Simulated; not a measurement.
# CaK2C2O6, r2SCAN: a self-consistent calculation at fixed positions

Program: an electronic-structure code (development build), plane waves with its own PAW datasets. The cell is a slab in vacuum. It was generated, and needn't be a real material.

## Input

Lengths are in Å, energies in eV and positions fractional. Keys for the starting density, mixing and convergence are left out.

```yaml
crystal:
  lattice:
    - [5.412054, 0.0, 0.0]
    - [-0.147779, 6.784662, 0.0]
    - [0.0, 0.0, 20.87579964]
  atoms:
    - { symbol: Ca, position: [0.751166, 0.837687, 0.50156757] }
    - { symbol: K, position: [0.751036, 0.358218, 0.59282997] }
    - { symbol: K, position: [0.749884, 0.315857, 0.42214501] }
    - { symbol: C, position: [0.249899, 0.535348, 0.53187787] }
    - { symbol: C, position: [0.257129, 0.152295, 0.46084109] }
    - { symbol: O, position: [0.057085, 0.588722, 0.51095967] }
    - { symbol: O, position: [0.25627, 0.477602, 0.59181699] }
    - { symbol: O, position: [0.449627, 0.593272, 0.51544299] }
    - { symbol: O, position: [0.440327, 0.11009, 0.49322767] }
    - { symbol: O, position: [0.026909, 0.102861, 0.49593142] }
    - { symbol: O, position: [0.233099, 0.233776, 0.40717003] }
kpoints:
  mp_grid: { grid: [4, 3, 1], shift: [0.0, 0.0, 0.0] }
magnetization:
  spin_polarized: false
scf:
  occupations: { method: gaussian, width: 0.0306 }
  lower_state_search: "off"
hamiltonian:
  pseudopotentials: { kind: paw }
  xc: r2scan
efield:
  axis: 3
  dipole_correction: true
basis:
  ecutwfc: 500
```

## Result

- Free energy: -8824.5604 eV per cell, -802.2328 eV per atom (its zero depends on the PAW datasets)
- Energy extrapolated to zero smearing: -8824.5604 eV per cell
- Valence electrons: 72
- k-points at the start of the run: 7
- Spin: not polarised

Electrons near each atom are the smooth valence density's integral over a sphere (radii in Å: Ca 1.40, K 1.40, C 1.06, O 0.95). The spheres may overlap, only waves up to 11 Å⁻¹ are summed, and the values aren't ionic charges.

| Atom | Electrons |
|---|---|
| Ca 1 | 8.35 |
| K 2 | 7.82 |
| K 3 | 7.86 |
| C 4 | 6.69 |
| C 5 | 5.70 |
| O 6 | 6.13 |
| O 7 | 5.93 |
| O 8 | 6.15 |
| O 9 | 6.03 |
| O 10 | 5.77 |
| O 11 | 5.97 |

Long-wave Fourier components of the smooth valence density, as its integral over the cell times exp(-iG·r), in electrons:

| h k l | d, Å | Re | Im |
|---|---|---|---|
| 0 0 1 | 20.876 | -66.6 | 1.22 |
| 0 0 2 | 10.438 | 52.4 | -1.84 |
| 0 0 3 | 6.959 | -34.3 | 1.61 |
| 0 1 0 | 6.785 | -10.9 | -15.6 |
| 0 1 1 | 6.452 | 4.29 | 5.56 |
| 0 1 -1 | 6.452 | 13.2 | 19.5 |
| 0 1 2 | 5.689 | 4.85 | 7.36 |
| 0 1 -2 | 5.689 | -11.1 | -16.2 |
| 1 0 0 | 5.411 | 0.69 | -2.56 |
| 1 0 1 | 5.238 | -1.15 | 1.98 |
| 1 0 -1 | 5.238 | -0.12 | 2.90 |
| 0 0 4 | 5.219 | 18.0 | -0.79 |
| 0 1 3 | 4.858 | -13.8 | -18.9 |
| 0 1 -3 | 4.858 | 6.14 | 7.77 |

This state isn't known to be the ground state.
